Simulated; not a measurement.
# Rb6AgSn, RPBE with spin-orbit coupling: a self-consistent calculation at fixed positions

Program: an electronic-structure code (development build), plane waves with its own PAW datasets. The cell is a known structure type with other elements put in, at an estimated volume. It was generated, and needn't be a real material.

## Input

Lengths are in Å, energies in eV and positions fractional. Keys for the starting density, mixing and convergence are left out.

```yaml
crystal:
  lattice:
    - [3.7235, 6.449291, 0.0]
    - [-3.7235, 6.449291, 0.0]
    - [-3.7235, 2.149759, 6.687304]
  atoms:
    - { symbol: Rb, position: [0.421, 0.56, 0.249] }
    - { symbol: Rb, position: [0.019, 0.172, 0.249] }
    - { symbol: Rb, position: [0.809, 0.77, 0.249] }
    - { symbol: Rb, position: [0.579, 0.44, 0.751] }
    - { symbol: Rb, position: [0.981, 0.828, 0.751] }
    - { symbol: Rb, position: [0.191, 0.23, 0.751] }
    - { symbol: Ag, position: [0.5, 0.0, 0.5] }
    - { symbol: Sn, position: [0.0, 0.0, 0.0] }
kpoints:
  mp_grid: { grid: [3, 4, 3], shift: [0.0, 0.5, 0.5] }
magnetization:
  noncollinear: true
  spin_orbit: true
scf:
  occupations: { method: fermi_dirac }
hamiltonian:
  pseudopotentials: { kind: paw_fr }
  xc: rpbe
basis:
  ecutwfc: 420
```

## Result

- Free energy: -33276.7571 eV per cell, -4159.5946 eV per atom (its zero depends on the PAW datasets)
- Energy extrapolated to zero smearing: -33276.7138 eV per cell
- Valence electrons: 87
- k-points at the start of the run: 18
- Spin: spinor wavefunctions, with every site's spin moment under 0.01 μB

Electrons near each atom are the smooth valence density's integral over a sphere (radii in Å: Rb 1.40, Ag 1.40, Sn 1.40). The spheres may overlap, only waves up to 11 Å⁻¹ are summed, and the values aren't ionic charges.

| Atom | Electrons |
|---|---|
| Rb 1 | 7.56 |
| Rb 2 | 7.56 |
| Rb 3 | 7.56 |
| Rb 4 | 7.56 |
| Rb 5 | 7.56 |
| Rb 6 | 7.56 |
| Ag 7 | 18.00 |
| Sn 8 | 12.65 |

Long-wave Fourier components of the smooth valence density, as its integral over the cell times exp(-iG·r), in electrons:

| h k l | d, Å | Re | Im |
|---|---|---|---|
| 0 0 1 | 6.687 | -4.60 | 0.00 |
| 0 1 1 | 6.140 | 1.90 | 0.00 |
| 1 0 0 | 6.140 | 1.91 | 0.00 |
| 1 1 0 | 6.140 | 1.91 | 0.00 |
| 1 0 -1 | 5.425 | 24.2 | 0.00 |
| 1 1 1 | 5.425 | 24.2 | 0.00 |
| 0 1 0 | 5.425 | 24.2 | 0.00 |
| 1 1 -1 | 3.959 | 28.9 | 0.00 |
| 0 1 2 | 3.959 | 28.9 | 0.00 |
| 1 0 1 | 3.959 | 28.9 | 0.00 |
| 2 1 0 | 3.724 | 10.4 | 0.00 |
| 1 2 1 | 3.724 | 10.4 | 0.00 |
| 1 -1 -1 | 3.724 | 10.4 | 0.00 |
| 1 0 -2 | 3.407 | -9.15 | 0.00 |

This state isn't known to be the ground state.
